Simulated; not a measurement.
# Al12Ga4, r2SCAN: a self-consistent calculation at fixed positions

Program: an electronic-structure code (development build), plane waves with its own PAW datasets. The cell is a known structure type with other elements put in, at an estimated volume. It was generated, and needn't be a real material.

## Input

Lengths are in Å, energies in eV and positions fractional. Keys for the starting density, mixing and convergence are left out.

```yaml
crystal:
  lattice:
    - [6.518737, 0.0, 0.0]
    - [0.0, 7.616149, 0.0]
    - [-1.756989, 0.0, 4.920614]
  atoms:
    - { symbol: Al, position: [0.1952, 0.0574, 0.219] }
    - { symbol: Al, position: [0.3048, 0.5574, 0.781] }
    - { symbol: Al, position: [0.8048, 0.9426, 0.781] }
    - { symbol: Al, position: [0.6952, 0.4426, 0.219] }
    - { symbol: Al, position: [0.1726, 0.4191, 0.2221] }
    - { symbol: Al, position: [0.3274, 0.9191, 0.7779] }
    - { symbol: Al, position: [0.8274, 0.5809, 0.7779] }
    - { symbol: Al, position: [0.6726, 0.0809, 0.2221] }
    - { symbol: Ga, position: [0.3185, 0.3142, 0.968] }
    - { symbol: Ga, position: [0.1815, 0.8142, 0.032] }
    - { symbol: Ga, position: [0.6815, 0.6858, 0.032] }
    - { symbol: Ga, position: [0.8185, 0.1858, 0.968] }
    - { symbol: Al, position: [0.0356, 0.2478, 0.6621] }
    - { symbol: Al, position: [0.4644, 0.7478, 0.3379] }
    - { symbol: Al, position: [0.9644, 0.7522, 0.3379] }
    - { symbol: Al, position: [0.5356, 0.2522, 0.6621] }
kpoints:
  mp_grid: { grid: [3, 3, 4], shift: [0.0, 0.5, 0.5] }
magnetization:
  spin_polarized: false
scf:
  occupations: { method: fermi_dirac, width: 0.0119 }
  lower_state_search: "off"
hamiltonian:
  pseudopotentials: { kind: paw }
  xc: r2scan
basis:
  ecutwfc: 500
```

## Result

- Free energy: -21628.1255 eV per cell, -1351.7578 eV per atom (its zero depends on the PAW datasets)
- Energy extrapolated to zero smearing: -21628.1245 eV per cell
- Valence electrons: 88
- k-points at the start of the run: 12
- Spin: not polarised

Electrons near each atom are the smooth valence density's integral over a sphere (radii in Å: Al 1.40, Ga 1.40). The spheres may overlap, only waves up to 11 Å⁻¹ are summed, and the values aren't ionic charges.

| Atom | Electrons |
|---|---|
| Al 1 | 2.48 |
| Al 2 | 2.48 |
| Al 3 | 2.48 |
| Al 4 | 2.48 |
| Al 5 | 2.42 |
| Al 6 | 2.42 |
| Al 7 | 2.42 |
| Al 8 | 2.42 |
| Ga 9 | 13.17 |
| Ga 10 | 13.17 |
| Ga 11 | 13.17 |
| Ga 12 | 13.17 |
| Al 13 | 2.41 |
| Al 14 | 2.41 |
| Al 15 | 2.41 |
| Al 16 | 2.41 |

Long-wave Fourier components of the smooth valence density, as its integral over the cell times exp(-iG·r), in electrons:

| h k l | d, Å | Re | Im |
|---|---|---|---|
| 0 0 1 | 4.921 | 42.8 | 0.00 |
| 1 1 0 | 4.780 | 6.78 | 0.00 |
| 1 -1 0 | 4.780 | 6.78 | 0.00 |
| 0 1 1 | 4.133 | 7.96 | 0.00 |
| 0 1 -1 | 4.133 | -7.96 | 0.00 |
| 1 1 -1 | 3.990 | 10.1 | 0.00 |
| 1 -1 -1 | 3.990 | 10.1 | 0.00 |
| 0 2 0 | 3.808 | -27.2 | 0.00 |
| 1 2 0 | 3.236 | 25.6 | 0.00 |
| 1 -2 0 | 3.236 | -25.6 | 0.00 |
| 2 0 -1 | 3.117 | -17.6 | 0.00 |
| 2 0 0 | 3.070 | -25.4 | 0.00 |
| 1 1 1 | 3.052 | 3.06 | 0.00 |
| 1 -1 1 | 3.052 | 3.06 | 0.00 |

This state isn't known to be the ground state.
